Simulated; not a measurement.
# Mo2F8Sr2, PBE: a self-consistent calculation at fixed positions

Program: an electronic-structure code (development build), plane waves with its own PAW datasets. The cell is a known structure type with other elements put in, at an estimated volume. It was generated, and needn't be a real material.

## Input

Lengths are in Å, energies in eV and positions fractional. Keys for the starting density, mixing and convergence are left out.

```yaml
crystal:
  lattice:
    - [0.0, 5.787753, 0.0]
    - [5.787753, 0.0, 0.0]
    - [2.893877, 2.893877, -5.570445]
  atoms:
    - { symbol: Mo, position: [0.0, 0.0, 0.0] }
    - { symbol: Mo, position: [0.5, 0.5, 0.0] }
    - { symbol: F, position: [0.4424, 0.4424, 0.7524] }
    - { symbol: F, position: [0.5576, 0.1948, 0.2476] }
    - { symbol: F, position: [0.8052, 0.8052, 0.7524] }
    - { symbol: F, position: [0.1948, 0.5576, 0.2476] }
    - { symbol: F, position: [0.9424, 0.3052, 0.7524] }
    - { symbol: F, position: [0.0576, 0.0576, 0.2476] }
    - { symbol: F, position: [0.3052, 0.9424, 0.7524] }
    - { symbol: F, position: [0.6948, 0.6948, 0.2476] }
    - { symbol: Sr, position: [0.75, 0.25, 0.5] }
    - { symbol: Sr, position: [0.25, 0.75, 0.5] }
kpoints:
  mp_grid: { grid: [4, 4, 3], shift: [0.0, 0.0, 0.0] }
magnetization:
  spin_polarized: false
scf:
  occupations: { method: fermi_dirac }
  lower_state_search: "off"
hamiltonian:
  pseudopotentials: { kind: paw }
  xc: pbe
basis:
  ecutwfc: 420
```

## Result

- Free energy: -23472.2909 eV per cell, -1956.0242 eV per atom (its zero depends on the PAW datasets)
- Energy extrapolated to zero smearing: -23472.2075 eV per cell
- Valence electrons: 104
- k-points at the start of the run: 17
- Spin: not polarised

Electrons near each atom are the smooth valence density's integral over a sphere (radii in Å: Mo 1.40, F 0.96, Sr 1.40). The spheres may overlap, only waves up to 11 Å⁻¹ are summed, and the values aren't ionic charges.

| Atom | Electrons |
|---|---|
| Mo 1 | 12.76 |
| Mo 2 | 12.76 |
| F 3 | 6.73 |
| F 4 | 6.74 |
| F 5 | 6.73 |
| F 6 | 6.74 |
| F 7 | 6.74 |
| F 8 | 6.73 |
| F 9 | 6.74 |
| F 10 | 6.73 |
| Sr 11 | 8.02 |
| Sr 12 | 8.02 |

Long-wave Fourier components of the smooth valence density, as its integral over the cell times exp(-iG·r), in electrons:

| h k l | d, Å | Re | Im |
|---|---|---|---|
| 0 0 1 | 5.570 | 8.86 | 0.00 |
| 1 1 1 | 4.093 | 15.8 | 0.00 |
| 1 -1 0 | 4.093 | 15.7 | 0.00 |
| 1 1 2 | 3.298 | 27.2 | 0.00 |
| 1 -1 1 | 3.298 | 27.2 | 0.00 |
| 1 -1 -1 | 3.298 | 27.2 | 0.00 |
| 1 1 0 | 3.298 | 27.2 | 0.00 |
| 0 2 1 | 2.894 | -4.18 | 0.00 |
| 2 0 1 | 2.894 | -4.18 | 0.00 |
| 0 0 2 | 2.785 | -18.7 | 0.00 |
| 0 2 2 | 2.568 | 5.10 | 0.00 |
| 2 0 2 | 2.568 | 5.10 | 0.00 |
| 0 2 0 | 2.568 | 5.11 | 0.00 |
| 2 0 0 | 2.568 | 5.11 | 0.00 |

This state isn't known to be the ground state.
